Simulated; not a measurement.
# MnO3Bi, PBEsol +U: a self-consistent calculation at fixed positions

Program: an electronic-structure code (development build), plane waves with its own PAW datasets. The cell is a known structure type with other elements put in, at an estimated volume. It was generated, and needn't be a real material.

## Input

Lengths are in Å, energies in eV and positions fractional. Keys for the starting density, mixing and convergence are left out.

```yaml
crystal:
  lattice:
    - [3.92272248, 0.0, 0.0]
    - [0.0, 3.92272248, 0.0]
    - [0.0, 0.0, 3.92272248]
  atoms:
    - { symbol: Mn, position: [0.0, 0.0, 0.0], spin: 4.0 }
    - { symbol: O, position: [0.5, 0.0, 0.0] }
    - { symbol: O, position: [0.0, 0.5, 0.0] }
    - { symbol: O, position: [0.0, 0.0, 0.5] }
    - { symbol: Bi, position: [0.5, 0.5, 0.5] }
kpoints:
  mp_grid: { grid: [5, 5, 5], shift: [0.0, 0.0, 0.0] }
magnetization:
  spin_polarized: true
scf:
  occupations: { method: fermi_dirac }
hamiltonian:
  pseudopotentials: { kind: paw }
  xc: pbesol
  hubbard:
    projectors: all-electron-ortho-atomic
    sites: [{ species: Mn, l: d, u_eff: 4.44 }]
basis:
  ecutwfc: 420
```

## Result

- Free energy: -17790.0813 eV per cell, -3558.0163 eV per atom (its zero depends on the PAW datasets)
- Energy extrapolated to zero smearing: -17790.0680 eV per cell
- Valence electrons: 48
- k-points at the start of the run: 10
- Spin: collinear
- Total spin moment of the cell: about 4.0 μB

Electrons near each atom are the smooth valence density's integral over a sphere (radii in Å: Mn 1.40, O 0.95, Bi 1.40). The spheres may overlap, only waves up to 11 Å⁻¹ are summed, and the values aren't ionic charges. The spin moments are the program's own, from other spheres that don't overlap.

| Atom | Electrons | Spin moment, μB |
|---|---|---|
| Mn 1 | 15.31 | 3.46 |
| O 2 | 5.63 | -0.04 |
| O 3 | 5.63 | -0.04 |
| O 4 | 5.63 | -0.04 |
| Bi 5 | 12.37 | 0.03 |

Eigenvalues of the Hubbard occupation matrices (spin up; spin down):

- Mn 1 3d: 0.77 0.77 0.99 0.99 0.99; 0.07 0.07 0.07 0.18 0.18

Long-wave Fourier components of the smooth valence density, as the integral over the cell of the density times exp(-iG·r), in electrons:

| h k l | d, Å | Re | Im |
|---|---|---|---|
| 0 0 1 | 3.923 | 7.02 | 0.00 |
| 0 1 0 | 3.923 | 7.02 | 0.00 |
| 1 0 0 | 3.923 | 7.02 | 0.00 |
| 0 1 1 | 2.774 | 12.6 | 0.00 |
| 0 1 -1 | 2.774 | 12.6 | 0.00 |
| 1 0 1 | 2.774 | 12.6 | 0.00 |
| 1 0 -1 | 2.774 | 12.6 | 0.00 |
| 1 1 0 | 2.774 | 12.6 | 0.00 |
| 1 -1 0 | 2.774 | 12.6 | 0.00 |
| 1 1 1 | 2.265 | -7.59 | 0.00 |
| 1 1 -1 | 2.265 | -7.59 | 0.00 |
| 1 -1 1 | 2.265 | -7.59 | 0.00 |
| 1 -1 -1 | 2.265 | -7.59 | 0.00 |
| 0 0 2 | 1.961 | 20.3 | 0.00 |

This state isn't known to be the ground state.
